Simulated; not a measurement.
# C2P2O6H2, PBE: a self-consistent calculation at fixed positions

Program: an electronic-structure code (development build), plane waves with its own PAW datasets. The cell is a known structure type with other elements put in, at an estimated volume. It was generated, and needn't be a real material.

## Input

Lengths are in Å, energies in eV and positions fractional. Keys for the starting density, mixing and convergence are left out.

```yaml
crystal:
  lattice:
    - [4.245356, 0.0, 3.651511]
    - [3.216669, -5.612953, 0.0]
    - [2.187982, 0.0, -3.651511]
  atoms:
    - { symbol: C, position: [0.75608, 0.27076, 0.82781] }
    - { symbol: C, position: [0.02684, 0.72924, 0.59857] }
    - { symbol: P, position: [0.36444, 0.27832, 0.25664] }
    - { symbol: P, position: [0.64276, 0.72168, 0.03496] }
    - { symbol: O, position: [0.5957, 0.1586, 0.1785] }
    - { symbol: O, position: [0.7543, 0.8414, 0.8371] }
    - { symbol: O, position: [0.1453, 0.4368, 0.9722] }
    - { symbol: O, position: [0.5821, 0.5632, 0.909] }
    - { symbol: O, position: [0.4087, 0.3864, 0.4878] }
    - { symbol: O, position: [0.7951, 0.6136, 0.3742] }
    - { symbol: H, position: [0.266069, 0.142695, 0.379475] }
    - { symbol: H, position: [0.408764, 0.857305, 0.02217] }
kpoints:
  mp_grid: { grid: [4, 3, 5], shift: [0.5, 0.5, 0.5] }
magnetization:
  spin_polarized: false
scf:
  occupations: { method: gaussian, width: 0.0178 }
  lower_state_search: "off"
hamiltonian:
  pseudopotentials: { kind: paw }
  xc: pbe
basis:
  ecutwfc: 420
```

## Result

- Free energy: -5430.2847 eV per cell, -452.5237 eV per atom (its zero depends on the PAW datasets)
- Energy extrapolated to zero smearing: -5430.2847 eV per cell
- Valence electrons: 56
- k-points at the start of the run: 30
- Spin: not polarised

Electrons near each atom are the smooth valence density's integral over a sphere (radii in Å: C 1.06, P 1.39, O 0.95, H 0.66). The spheres may overlap, only waves up to 11 Å⁻¹ are summed, and the values aren't ionic charges.

| Atom | Electrons |
|---|---|
| C 1 | 2.83 |
| C 2 | 2.83 |
| P 3 | 11.52 |
| P 4 | 11.52 |
| O 5 | 6.01 |
| O 6 | 6.01 |
| O 7 | 5.99 |
| O 8 | 5.99 |
| O 9 | 5.98 |
| O 10 | 5.98 |
| H 11 | 0.92 |
| H 12 | 0.92 |

Long-wave Fourier components of the smooth valence density, as its integral over the cell times exp(-iG·r), in electrons:

| h k l | d, Å | Re | Im |
|---|---|---|---|
| 0 1 0 | 5.613 | -13.5 | 0.00 |
| 1 0 0 | 4.952 | -10.7 | 10.4 |
| 1 1 0 | 4.952 | -10.7 | 10.4 |
| 0 0 1 | 3.930 | 7.15 | -0.63 |
| 0 1 1 | 3.930 | -7.15 | 0.63 |
| 1 2 0 | 3.097 | 9.69 | -2.48 |
| 1 -1 0 | 3.097 | 9.69 | -2.48 |
| 1 1 -1 | 3.061 | -3.89 | -7.36 |
| 1 -1 -1 | 3.061 | 3.89 | 7.36 |
| 0 2 0 | 2.807 | -2.82 | 0.00 |
| 0 1 -1 | 2.792 | 6.44 | 1.64 |
| 0 2 1 | 2.792 | -6.44 | 1.64 |
| 2 1 0 | 2.759 | -0.67 | -2.06 |
| 1 2 1 | 2.711 | 3.78 | -6.70 |

This state isn't known to be the ground state.
